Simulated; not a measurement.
# Mn2Cs2C6N6, a composed functional +U: a self-consistent calculation at fixed positions

Program: an electronic-structure code (development build), plane waves with its own PAW datasets. The cell is strained, with displaced atoms. It was generated, and needn't be a real material.

## Input

Lengths are in Å, energies in eV and positions fractional. Keys for the starting density, mixing and convergence are left out.

```yaml
crystal:
  lattice:
    - [0.011049, 5.392161, 5.534067]
    - [5.50627, 0.025498, 5.519618]
    - [5.511381, 5.382822, 0.020388]
  atoms:
    - { symbol: Mn, position: [0.994896, 0.998072, 0.012454] }
    - { symbol: Mn, position: [0.493649, 0.499069, 0.50505] }
    - { symbol: Cs, position: [0.249935, 0.249854, 0.247852] }
    - { symbol: Cs, position: [0.762322, 0.755486, 0.740315] }
    - { symbol: C, position: [0.673957, 0.336949, 0.306541] }
    - { symbol: C, position: [0.319759, 0.67824, 0.320632] }
    - { symbol: C, position: [0.325062, 0.678336, 0.68547] }
    - { symbol: C, position: [0.678648, 0.310233, 0.690071] }
    - { symbol: C, position: [0.316779, 0.323301, 0.673898] }
    - { symbol: C, position: [0.679942, 0.684146, 0.32539] }
    - { symbol: "N", position: [0.790675, 0.209298, 0.208517] }
    - { symbol: "N", position: [0.200561, 0.785943, 0.214045] }
    - { symbol: "N", position: [0.200544, 0.791205, 0.807424] }
    - { symbol: "N", position: [0.787972, 0.199334, 0.799235] }
    - { symbol: "N", position: [0.1987, 0.192371, 0.809111] }
    - { symbol: "N", position: [0.797801, 0.812547, 0.188929] }
kpoints:
  mp_grid: { grid: [3, 3, 3], shift: [0.0, 0.0, 0.5] }
magnetization:
  spin_polarized: false
scf:
  occupations: { method: fermi_dirac }
  lower_state_search: "off"
hamiltonian:
  pseudopotentials: { kind: paw }
  xc:
    exchange: { pbe: { weight: 1.0, kappa: 0.76, mu: 0.1121 } }
    correlation: { pbe: { weight: 1.0, beta: 0.0389 } }
  hubbard:
    projectors: all-electron-ortho-atomic
    sites: [{ species: Mn, l: d, u_eff: 6.17 }]
basis:
  ecutwfc: 420
```

## Result

- Free energy: -22620.3927 eV per cell, -1413.7745 eV per atom (its zero depends on the PAW datasets)
- Energy extrapolated to zero smearing: -22620.3441 eV per cell
- Valence electrons: 102
- k-points at the start of the run: 14
- Spin: not polarised

Electrons near each atom are the smooth valence density's integral over a sphere (radii in Å: Mn 1.40, Cs 1.40, C 1.06, N 1.02). The spheres may overlap, only waves up to 11 Å⁻¹ are summed, and the values aren't ionic charges.

| Atom | Electrons |
|---|---|
| Mn 1 | 14.23 |
| Mn 2 | 15.69 |
| Cs 3 | 6.66 |
| Cs 4 | 6.66 |
| C 5 | 4.29 |
| C 6 | 4.44 |
| C 7 | 4.14 |
| C 8 | 4.57 |
| C 9 | 3.91 |
| C 10 | 3.89 |
| N 11 | 5.09 |
| N 12 | 5.18 |
| N 13 | 4.99 |
| N 14 | 5.27 |
| N 15 | 4.83 |
| N 16 | 4.87 |

Eigenvalues of the Hubbard occupation matrices (for one spin):

- Mn 1 3d: 0.10 0.11 0.66 0.96 0.97
- Mn 2 3d: 0.26 0.38 0.40 0.90 0.91

Long-wave Fourier components of the smooth valence density, as its integral over the cell times exp(-iG·r), in electrons:

| h k l | d, Å | Re | Im |
|---|---|---|---|
| 1 1 1 | 6.331 | -1.02 | -0.54 |
| 1 0 0 | 6.314 | -0.74 | 0.00 |
| 0 0 1 | 6.300 | -0.33 | -0.82 |
| 0 1 0 | 6.291 | -0.71 | 0.26 |
| 1 1 0 | 5.517 | 34.3 | 2.92 |
| 0 1 1 | 5.503 | 33.6 | -1.15 |
| 1 0 1 | 5.375 | 33.2 | -0.10 |
| 1 2 1 | 3.898 | 26.2 | 1.22 |
| 1 0 -1 | 3.894 | 26.3 | 1.81 |
| 2 1 1 | 3.862 | 25.4 | -0.60 |
| 1 1 2 | 3.851 | 24.7 | -0.78 |
| 1 -1 0 | 3.839 | 25.5 | 0.66 |
| 0 1 -1 | 3.837 | 26.1 | 0.36 |
| 2 2 1 | 3.326 | -1.36 | -0.43 |

This state isn't known to be the ground state.
